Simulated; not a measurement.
# Ir2C, PBE: a self-consistent calculation at fixed positions

Program: an electronic-structure code (development build), plane waves with its own PAW datasets. The cell is a known structure type with other elements put in, at an estimated volume. It was generated, and needn't be a real material.

## Input

Lengths are in Å, energies in eV and positions fractional. Keys for the starting density, mixing and convergence are left out.

```yaml
crystal:
  lattice:
    - [0.0, 2.490402, 2.490402]
    - [2.490402, 0.0, 2.490402]
    - [2.490402, 2.490402, 0.0]
  atoms:
    - { symbol: Ir, position: [0.25, 0.25, 0.25] }
    - { symbol: Ir, position: [0.75, 0.75, 0.75] }
    - { symbol: C, position: [0.0, 0.0, 0.0] }
kpoints:
  mp_grid: { grid: [6, 6, 6], shift: [0.0, 0.0, 0.0] }
magnetization:
  spin_polarized: false
scf:
  occupations: { method: fermi_dirac }
  lower_state_search: "off"
hamiltonian:
  pseudopotentials: { kind: paw }
  xc: pbe
basis:
  ecutwfc: 420
```

## Result

- Free energy: -24116.9004 eV per cell, -8038.9668 eV per atom (its zero depends on the PAW datasets)
- Energy extrapolated to zero smearing: -24116.8748 eV per cell
- Valence electrons: 38
- k-points at the start of the run: 16
- Spin: not polarised

Electrons near each atom are the smooth valence density's integral over a sphere (radii in Å: Ir 1.40, C 1.06). The spheres may overlap, only waves up to 11 Å⁻¹ are summed, and the values aren't ionic charges.

| Atom | Electrons |
|---|---|
| Ir 1 | 17.01 |
| Ir 2 | 17.01 |
| C 3 | 4.18 |

Long-wave Fourier components of the smooth valence density, as its integral over the cell times exp(-iG·r), in electrons:

| h k l | d, Å | Re | Im |
|---|---|---|---|
| 0 0 1 | 2.876 | 2.15 | 0.00 |
| 0 1 0 | 2.876 | 2.15 | 0.00 |
| 1 0 0 | 2.876 | 2.15 | 0.00 |
| 1 1 1 | 2.876 | 2.15 | 0.00 |
| 0 1 1 | 2.490 | -14.3 | 0.00 |
| 1 0 1 | 2.490 | -14.3 | 0.00 |
| 1 1 0 | 2.490 | -14.3 | 0.00 |
| 0 1 -1 | 1.761 | 9.61 | 0.00 |
| 1 0 -1 | 1.761 | 9.61 | 0.00 |
| 1 1 2 | 1.761 | 9.61 | 0.00 |
| 1 2 1 | 1.761 | 9.61 | 0.00 |
| 1 -1 0 | 1.761 | 9.61 | 0.00 |
| 2 1 1 | 1.761 | 9.61 | 0.00 |
| 0 1 2 | 1.502 | 0.39 | 0.00 |

This state isn't known to be the ground state.
